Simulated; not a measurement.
# TlCl, PBE with spin-orbit coupling: a self-consistent calculation at fixed positions

Program: an electronic-structure code (development build), plane waves with its own PAW datasets. The cell matches entry 9015702 of the Crystallography Open Database, at 1.010 times its volume per atom.

## Input

Lengths are in Å, energies in eV and positions fractional. Keys for the starting density, mixing and convergence are left out.

```yaml
crystal:
  lattice:
    - [3.91331788, 0.0, 0.0]
    - [0.0, 3.91331788, 0.0]
    - [0.0, 0.0, 3.91331788]
  atoms:
    - { symbol: Tl, position: [0.0, 0.0, 0.0] }
    - { symbol: Cl, position: [0.5, 0.5, 0.5] }
kpoints:
  mp_grid: { grid: [5, 5, 5], shift: [0.0, 0.0, 0.0] }
magnetization:
  noncollinear: true
  spin_orbit: true
scf:
  occupations: { method: cold, width: 0.1512 }
hamiltonian:
  pseudopotentials: { kind: paw_fr }
  xc: pbe
basis:
  ecutwfc: 420
```

## Result

- Free energy: -12561.2695 eV per cell, -6280.6347 eV per atom (its zero depends on the PAW datasets)
- Energy extrapolated to zero smearing: -12561.2695 eV per cell
- Valence electrons: 20
- k-points at the start of the run: 10
- Spin: spinor wavefunctions, with every site's spin moment under 0.01 μB

Electrons near each atom are the smooth valence density's integral over a sphere (radii in Å: Tl 1.40, Cl 1.28). The spheres may overlap, only waves up to 11 Å⁻¹ are summed, and the values aren't ionic charges.

| Atom | Electrons |
|---|---|
| Tl 1 | 11.10 |
| Cl 2 | 6.14 |

Long-wave Fourier components of the smooth valence density, as its integral over the cell times exp(-iG·r), in electrons:

| h k l | d, Å | Re | Im |
|---|---|---|---|
| 0 0 1 | 3.913 | 3.90 | 0.00 |
| 0 1 0 | 3.913 | 3.90 | 0.00 |
| 1 0 0 | 3.913 | 3.90 | 0.00 |
| 0 1 1 | 2.767 | 9.42 | 0.00 |
| 0 1 -1 | 2.767 | 9.42 | 0.00 |
| 1 0 1 | 2.767 | 9.42 | 0.00 |
| 1 0 -1 | 2.767 | 9.42 | 0.00 |
| 1 1 0 | 2.767 | 9.42 | 0.00 |
| 1 -1 0 | 2.767 | 9.42 | 0.00 |
| 1 1 1 | 2.259 | 2.83 | 0.00 |
| 1 1 -1 | 2.259 | 2.83 | 0.00 |
| 1 -1 1 | 2.259 | 2.83 | 0.00 |
| 1 -1 -1 | 2.259 | 2.83 | 0.00 |
| 0 0 2 | 1.957 | 4.92 | 0.00 |

This state isn't known to be the ground state.
